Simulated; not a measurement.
# NaLi5Sn4, PBEsol: a self-consistent calculation at fixed positions

Program: an electronic-structure code (development build), plane waves with its own PAW datasets. The cell is strained, with displaced atoms. It was generated, and needn't be a real material.

## Input

Lengths are in Å, energies in eV and positions fractional. Keys for the starting density, mixing and convergence are left out.

```yaml
crystal:
  lattice:
    - [4.572975, 0.053429, -0.027827]
    - [-2.240217, 4.051162, -0.008907]
    - [-2.333533, 1.273423, 10.230638]
  atoms:
    - { symbol: Na, position: [0.522796, 0.489289, 0.491867] }
    - { symbol: Li, position: [0.553783, 0.416823, 0.787935] }
    - { symbol: Li, position: [0.952548, 0.082807, 0.810974] }
    - { symbol: Sn, position: [0.818661, 0.229952, 0.290594] }
    - { symbol: Sn, position: [0.64533, 0.31024, 0.008968] }
    - { symbol: Li, position: [0.86927, 0.151142, 0.56797] }
    - { symbol: Sn, position: [0.228495, 0.762532, 0.657045] }
    - { symbol: Li, position: [0.038377, 0.937045, 0.188207] }
    - { symbol: Sn, position: [0.358906, 0.671098, 0.935723] }
    - { symbol: Li, position: [0.193494, 0.853514, 0.449509] }
kpoints:
  mp_grid: { grid: [5, 5, 2], shift: [0.0, 0.5, 0.5] }
magnetization:
  spin_polarized: false
scf:
  occupations: { method: fermi_dirac }
  lower_state_search: "off"
hamiltonian:
  pseudopotentials: { kind: paw }
  xc: pbesol
basis:
  ecutwfc: 420
```

## Result

- Free energy: -26289.6686 eV per cell, -2628.9669 eV per atom (its zero depends on the PAW datasets)
- Energy extrapolated to zero smearing: -26289.6157 eV per cell
- Valence electrons: 80
- k-points at the start of the run: 25
- Spin: not polarised

Electrons near each atom are the smooth valence density's integral over a sphere (radii in Å: Na 1.40, Li 1.40, Sn 1.40). The spheres may overlap, only waves up to 11 Å⁻¹ are summed, and the values aren't ionic charges.

| Atom | Electrons |
|---|---|
| Na 1 | 8.41 |
| Li 2 | 3.12 |
| Li 3 | 2.72 |
| Sn 4 | 12.27 |
| Sn 5 | 12.52 |
| Li 6 | 2.84 |
| Sn 7 | 12.51 |
| Li 8 | 2.65 |
| Sn 9 | 12.49 |
| Li 10 | 3.18 |

Long-wave Fourier components of the smooth valence density, as its integral over the cell times exp(-iG·r), in electrons:

| h k l | d, Å | Re | Im |
|---|---|---|---|
| 0 0 1 | 10.223 | 3.57 | 5.26 |
| 0 0 2 | 5.112 | 10.4 | 3.49 |
| 0 1 0 | 4.047 | -9.32 | -2.24 |
| 1 0 0 | 3.985 | -9.89 | 0.70 |
| 0 1 1 | 3.929 | -20.7 | -7.71 |
| 1 -1 -1 | 3.919 | -5.38 | 1.07 |
| 1 0 -1 | 3.911 | -24.8 | 9.85 |
| 1 -1 0 | 3.820 | -16.5 | 1.20 |
| 0 1 -1 | 3.616 | 14.2 | -0.45 |
| 1 0 1 | 3.542 | 9.59 | -2.51 |
| 1 -1 -2 | 3.518 | 15.3 | -9.27 |
| 0 0 3 | 3.408 | 13.9 | 13.0 |
| 1 0 -2 | 3.392 | -14.2 | 3.41 |
| 0 1 2 | 3.378 | -8.09 | -2.36 |

This state isn't known to be the ground state.
